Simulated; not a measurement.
# Cu3SbS4, r2SCAN +U: a self-consistent calculation at fixed positions

Program: an electronic-structure code (development build), plane waves with its own PAW datasets. The cell matches entry 9011133 of the Crystallography Open Database, at 1.005 times its volume per atom.

## Input

Lengths are in Å, energies in eV and positions fractional. Keys for the starting density, mixing and convergence are left out.

```yaml
crystal:
  lattice:
    - [-2.69687699, 2.69687699, 5.38574097]
    - [2.69687699, -2.69687699, 5.38574097]
    - [2.69687699, 2.69687699, -5.38574097]
  atoms:
    - { symbol: Cu, position: [0.5, 0.5, 0.0] }
    - { symbol: Cu, position: [0.75, 0.25, 0.5] }
    - { symbol: Cu, position: [0.25, 0.75, 0.5] }
    - { symbol: Sb, position: [0.0, 0.0, 0.0] }
    - { symbol: S, position: [0.387, 0.387, 0.51] }
    - { symbol: S, position: [0.613, 0.123, 0.0] }
    - { symbol: S, position: [0.877, 0.877, 0.49] }
    - { symbol: S, position: [0.123, 0.613, 0.0] }
kpoints:
  mp_grid: { grid: [4, 4, 5], shift: [0.0, 0.0, 0.0] }
magnetization:
  spin_polarized: true
scf:
  occupations: { method: fermi_dirac }
hamiltonian:
  pseudopotentials: { kind: paw }
  xc: r2scan
  hubbard:
    projectors: atomic
    sites: [{ species: Cu, l: d, u: 7.34, j: 0.62 }]
basis:
  ecutwfc: 500
```

## Result

- Free energy: -30017.2681 eV per cell, -3752.1585 eV per atom (its zero depends on the PAW datasets)
- Energy extrapolated to zero smearing: -30017.2645 eV per cell
- Valence electrons: 96
- k-points at the start of the run: 27
- Spin: collinear, with every site's spin moment under 0.01 μB

Electrons near each atom are the smooth valence density's integral over a sphere (radii in Å: Cu 1.40, Sb 1.40, S 1.32). The spheres may overlap, only waves up to 11 Å⁻¹ are summed, and the values aren't ionic charges.

| Atom | Electrons |
|---|---|
| Cu 1 | 18.69 |
| Cu 2 | 18.86 |
| Cu 3 | 18.86 |
| Sb 4 | 13.19 |
| S 5 | 5.45 |
| S 6 | 5.45 |
| S 7 | 5.45 |
| S 8 | 5.45 |

Long-wave Fourier components of the smooth valence density, as its integral over the cell times exp(-iG·r), in electrons:

| h k l | d, Å | Re | Im |
|---|---|---|---|
| 1 1 -1 | 5.386 | -6.76 | 0.00 |
| 0 1 0 | 4.823 | -5.71 | 0.00 |
| 0 1 -1 | 4.823 | -5.71 | 0.00 |
| 1 0 0 | 4.823 | -5.71 | 0.00 |
| 1 0 -1 | 4.823 | -5.71 | 0.00 |
| 0 0 1 | 3.814 | -5.77 | 0.00 |
| 1 -1 0 | 3.814 | -5.77 | 0.00 |
| 0 2 -1 | 3.112 | 53.6 | -11.1 |
| 1 1 0 | 3.112 | 53.6 | 11.1 |
| 1 1 -2 | 3.112 | 53.6 | 11.1 |
| 2 0 -1 | 3.112 | 53.6 | -11.1 |
| 1 2 -2 | 2.989 | -5.75 | 0.00 |
| 1 2 -1 | 2.989 | -5.75 | 0.00 |
| 2 1 -2 | 2.989 | -5.75 | 0.00 |

This state isn't known to be the ground state.
